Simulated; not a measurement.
# CuSrN2, ωPBEh: a self-consistent calculation at fixed positions

Program: an electronic-structure code (development build), plane waves with its own PAW datasets. The cell is a known structure type with other elements put in, then strained and with its atoms displaced. It was generated, and needn't be a real material.

## Input

Lengths are in Å, energies in eV and positions fractional. Keys for the starting density, mixing and convergence are left out.

```yaml
crystal:
  lattice:
    - [1.689202, 3.041536, 0.036017]
    - [-1.878161, 3.150631, 0.060482]
    - [0.024638, -1.976726, 5.686923]
  atoms:
    - { symbol: Cu, position: [0.005854, 0.985852, 0.998029], spin: 0.7 }
    - { symbol: Sr, position: [0.481685, 0.4963, 0.49322], spin: 0.0 }
    - { symbol: "N", position: [0.113143, 0.125443, 0.345888], spin: 0.0 }
    - { symbol: "N", position: [0.878419, 0.887559, 0.681839], spin: 0.0 }
  symmetry: { detect: false, time_reversal: true }
kpoints:
  mp_grid: { grid: [6, 6, 3], shift: [0, 0, 0] }
magnetization:
  spin_polarized: true
scf:
  occupations: { method: fermi_dirac }
hamiltonian:
  pseudopotentials: { kind: paw }
  xc: wpbeh
basis:
  ecutwfc: 420
```

## Result

- Free energy: -10933.6781 eV per cell, -2733.4195 eV per atom (its zero depends on the PAW datasets)
- Valence electrons: 39
- Spin: collinear
- Total spin moment of the cell: about 1.0 μB

Electrons near each atom are the smooth valence density's integral over a sphere (radii in Å: Cu 1.40, Sr 1.40, N 1.02). The spheres may overlap, only waves up to 11 Å⁻¹ are summed, and the values aren't ionic charges. The spin moments are the program's own, from other spheres that don't overlap.

| Atom | Electrons | Spin moment, μB |
|---|---|---|
| Cu 1 | 18.83 | 0.26 |
| Sr 2 | 8.60 | 0.01 |
| N 3 | 4.75 | -0.47 |
| N 4 | 4.69 | 1.01 |

Long-wave Fourier components of the smooth valence density, as its integral over the cell times exp(-iG·r), in electrons:

| h k l | d, Å | Re | Im |
|---|---|---|---|
| 0 0 1 | 5.717 | 5.13 | 0.19 |
| 0 1 0 | 3.133 | 14.9 | 1.00 |
| 1 1 -1 | 3.026 | 15.6 | 0.58 |
| 1 0 0 | 2.965 | 15.0 | -0.98 |
| 0 1 -1 | 2.949 | 20.5 | 1.06 |
| 1 1 0 | 2.936 | 19.5 | 1.27 |
| 0 0 2 | 2.858 | 15.5 | 1.42 |
| 1 0 -1 | 2.835 | 19.9 | -0.10 |
| 0 1 1 | 2.582 | 11.8 | 2.37 |
| 1 1 -2 | 2.472 | 11.7 | -0.22 |
| 1 0 1 | 2.468 | 11.3 | 0.51 |
| 1 1 1 | 2.331 | 4.81 | 0.80 |
| 0 1 -2 | 2.298 | 4.70 | 0.33 |
| 1 0 -2 | 2.257 | 4.68 | -1.87 |

This state isn't known to be the ground state.
